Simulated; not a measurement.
# Cs3GaAu6, r2SCAN: a self-consistent calculation at fixed positions

Program: an electronic-structure code (development build), plane waves with its own PAW datasets. The cell is a known structure type with other elements put in, at an estimated volume. It was generated, and needn't be a real material.

## Input

Lengths are in Å, energies in eV and positions fractional. Keys for the starting density, mixing and convergence are left out.

```yaml
crystal:
  lattice:
    - [0.0, 4.995254, 4.995254]
    - [4.995254, 0.0, 4.995254]
    - [4.995254, 4.995254, 0.0]
  atoms:
    - { symbol: Cs, position: [0.75, 0.75, 0.75] }
    - { symbol: Cs, position: [0.25, 0.25, 0.25] }
    - { symbol: Cs, position: [0.0, 0.0, 0.0] }
    - { symbol: Ga, position: [0.5, 0.5, 0.5] }
    - { symbol: Au, position: [0.2965, 0.7035, 0.7035] }
    - { symbol: Au, position: [0.7035, 0.2965, 0.7035] }
    - { symbol: Au, position: [0.7035, 0.2965, 0.2965] }
    - { symbol: Au, position: [0.2965, 0.7035, 0.2965] }
    - { symbol: Au, position: [0.7035, 0.7035, 0.2965] }
    - { symbol: Au, position: [0.2965, 0.2965, 0.7035] }
kpoints:
  mp_grid: { grid: [3, 3, 3], shift: [0.0, 0.0, 0.0] }
magnetization:
  spin_polarized: false
scf:
  occupations: { method: methfessel_paxton, width: 0.134 }
  lower_state_search: "off"
hamiltonian:
  pseudopotentials: { kind: paw }
  xc: r2scan
basis:
  ecutwfc: 500
```

## Result

- Free energy: -99816.1986 eV per cell, -9981.6199 eV per atom (its zero depends on the PAW datasets)
- Energy extrapolated to zero smearing: -99816.1945 eV per cell
- Valence electrons: 154
- k-points at the start of the run: 4
- Spin: not polarised

Electrons near each atom are the smooth valence density's integral over a sphere (radii in Å: Cs 1.40, Ga 1.40, Au 1.40). The spheres may overlap, only waves up to 11 Å⁻¹ are summed, and the values aren't ionic charges.

| Atom | Electrons |
|---|---|
| Cs 1 | 6.73 |
| Cs 2 | 6.73 |
| Cs 3 | 6.84 |
| Ga 4 | 16.93 |
| Au 5 | 18.29 |
| Au 6 | 18.29 |
| Au 7 | 18.29 |
| Au 8 | 18.29 |
| Au 9 | 18.29 |
| Au 10 | 18.29 |

Long-wave Fourier components of the smooth valence density, as its integral over the cell times exp(-iG·r), in electrons:

| h k l | d, Å | Re | Im |
|---|---|---|---|
| 0 0 1 | 5.768 | -33.7 | 0.00 |
| 0 1 0 | 5.768 | -33.7 | 0.00 |
| 1 0 0 | 5.768 | -33.7 | 0.00 |
| 1 1 1 | 5.768 | -33.7 | 0.00 |
| 0 1 1 | 4.995 | 42.2 | 0.00 |
| 1 0 1 | 4.995 | 42.2 | 0.00 |
| 1 1 0 | 4.995 | 42.2 | 0.00 |
| 0 1 -1 | 3.532 | 3.79 | 0.00 |
| 1 0 -1 | 3.532 | 3.79 | 0.00 |
| 1 1 2 | 3.532 | 3.79 | 0.00 |
| 1 2 1 | 3.532 | 3.79 | 0.00 |
| 1 -1 0 | 3.532 | 3.79 | 0.00 |
| 2 1 1 | 3.532 | 3.79 | 0.00 |
| 0 1 2 | 3.012 | -1.57 | 0.00 |

This state isn't known to be the ground state.
